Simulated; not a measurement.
# F6CdSn, PBE: a self-consistent calculation at fixed positions

Program: an electronic-structure code (development build), plane waves with its own PAW datasets. The cell is a slab in vacuum. It was generated, and needn't be a real material.

## Input

Lengths are in Å, energies in eV and positions fractional. Keys for the starting density, mixing and convergence are left out.

```yaml
crystal:
  lattice:
    - [5.193339, 0.0, 0.0]
    - [-2.511689, -4.609017, 0.0]
    - [0.0, 0.0, 15.418893]
  atoms:
    - { symbol: F, position: [0.231431, 0.11069, 0.269241] }
    - { symbol: F, position: [0.479452, 0.741382, 0.266719] }
    - { symbol: F, position: [0.846522, 0.512879, 0.270204] }
    - { symbol: F, position: [0.122777, 0.458304, 0.116367] }
    - { symbol: F, position: [0.935469, 0.871153, 0.111145] }
    - { symbol: F, position: [0.524255, 0.054842, 0.120491] }
    - { symbol: Cd, position: [0.536906, 0.469189, 0.033998] }
    - { symbol: Sn, position: [0.195209, 0.778105, 0.190794] }
kpoints:
  mp_grid: { grid: [4, 4, 1], shift: [0.0, 0.5, 0.0] }
magnetization:
  spin_polarized: false
scf:
  occupations: { method: fermi_dirac }
  lower_state_search: "off"
hamiltonian:
  pseudopotentials: { kind: paw }
  xc: pbe
basis:
  ecutwfc: 420
```

## Result

- Free energy: -19125.8396 eV per cell, -2390.7300 eV per atom (its zero depends on the PAW datasets)
- Energy extrapolated to zero smearing: -19125.7248 eV per cell
- Valence electrons: 76
- k-points at the start of the run: 8
- Spin: not polarised

Electrons near each atom are the smooth valence density's integral over a sphere (radii in Å: F 0.96, Cd 1.40, Sn 1.40). The spheres may overlap, only waves up to 11 Å⁻¹ are summed, and the values aren't ionic charges.

| Atom | Electrons |
|---|---|
| F 1 | 6.57 |
| F 2 | 6.63 |
| F 3 | 6.56 |
| F 4 | 6.71 |
| F 5 | 6.66 |
| F 6 | 6.69 |
| Cd 7 | 18.30 |
| Sn 8 | 12.80 |

Long-wave Fourier components of the smooth valence density, as its integral over the cell times exp(-iG·r), in electrons:

| h k l | d, Å | Re | Im |
|---|---|---|---|
| 0 0 1 | 15.419 | 36.8 | -51.6 |
| 0 0 2 | 7.709 | -9.98 | -31.5 |
| 0 0 3 | 5.140 | -0.65 | -3.09 |
| 0 1 0 | 4.609 | -11.7 | 10.7 |
| 1 0 0 | 4.560 | -10.2 | -8.80 |
| 1 -1 0 | 4.489 | 3.17 | -13.5 |
| 0 1 1 | 4.416 | 0.40 | 1.72 |
| 0 1 -1 | 4.416 | -23.2 | 0.53 |
| 1 0 1 | 4.373 | -21.2 | -0.75 |
| 1 0 -1 | 4.373 | 0.00 | 0.07 |
| 1 -1 1 | 4.310 | 0.22 | 0.30 |
| 1 -1 -1 | 4.310 | 16.8 | -13.2 |
| 0 1 2 | 3.956 | -7.51 | -11.2 |
| 0 1 -2 | 3.956 | -18.4 | -12.4 |

This state isn't known to be the ground state.
